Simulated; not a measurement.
# PdCo4Rb2, PBE: a self-consistent calculation at fixed positions

Program: an electronic-structure code (development build), plane waves with its own PAW datasets. The cell is a known structure type with other elements put in, at an estimated volume. It was generated, and needn't be a real material.

## Input

Lengths are in Å, energies in eV and positions fractional. Keys for the starting density, mixing and convergence are left out.

```yaml
crystal:
  lattice:
    - [6.814397, 0.0, 0.0]
    - [0.0, 6.814397, 0.0]
    - [0.0, 0.0, 4.073607]
  atoms:
    - { symbol: Pd, position: [0.0, 0.0, 0.0] }
    - { symbol: Co, position: [0.2278, 0.2278, 0.0] }
    - { symbol: Co, position: [0.7722, 0.2278, 0.0] }
    - { symbol: Co, position: [0.7722, 0.7722, 0.0] }
    - { symbol: Co, position: [0.2278, 0.7722, 0.0] }
    - { symbol: Rb, position: [0.0, 0.5, 0.5] }
    - { symbol: Rb, position: [0.5, 0.0, 0.5] }
kpoints:
  mp_grid: { grid: [3, 3, 5], shift: [0.0, 0.0, 0.0] }
magnetization:
  spin_polarized: false
scf:
  occupations: { method: fermi_dirac, width: 0.0213 }
  lower_state_search: "off"
hamiltonian:
  pseudopotentials: { kind: paw }
  xc: pbe
basis:
  ecutwfc: 420
```

## Result

- Free energy: -33996.9671 eV per cell, -4856.7096 eV per atom (its zero depends on the PAW datasets)
- Energy extrapolated to zero smearing: -33996.9358 eV per cell
- Valence electrons: 104
- k-points at the start of the run: 9
- Spin: not polarised

Electrons near each atom are the smooth valence density's integral over a sphere (radii in Å: Pd 1.40, Co 1.39, Rb 1.40). The spheres may overlap, only waves up to 11 Å⁻¹ are summed, and the values aren't ionic charges.

| Atom | Electrons |
|---|---|
| Pd 1 | 17.74 |
| Co 2 | 16.37 |
| Co 3 | 16.37 |
| Co 4 | 16.37 |
| Co 5 | 16.37 |
| Rb 6 | 7.60 |
| Rb 7 | 7.60 |

Long-wave Fourier components of the smooth valence density, as its integral over the cell times exp(-iG·r), in electrons:

| h k l | d, Å | Re | Im |
|---|---|---|---|
| 0 1 0 | 6.814 | 25.3 | 0.00 |
| 1 0 0 | 6.814 | 25.3 | 0.00 |
| 1 1 0 | 4.819 | 3.44 | 0.00 |
| 1 -1 0 | 4.819 | 3.44 | 0.00 |
| 0 0 1 | 4.074 | 59.6 | 0.00 |
| 0 1 1 | 3.497 | 20.4 | 0.00 |
| 0 1 -1 | 3.497 | 20.4 | 0.00 |
| 1 0 1 | 3.497 | 20.4 | 0.00 |
| 1 0 -1 | 3.497 | 20.4 | 0.00 |
| 0 2 0 | 3.407 | -28.9 | 0.00 |
| 2 0 0 | 3.407 | -28.9 | 0.00 |
| 1 1 1 | 3.111 | 21.5 | 0.00 |
| 1 1 -1 | 3.111 | 21.5 | 0.00 |
| 1 -1 1 | 3.111 | 21.5 | 0.00 |

This state isn't known to be the ground state.
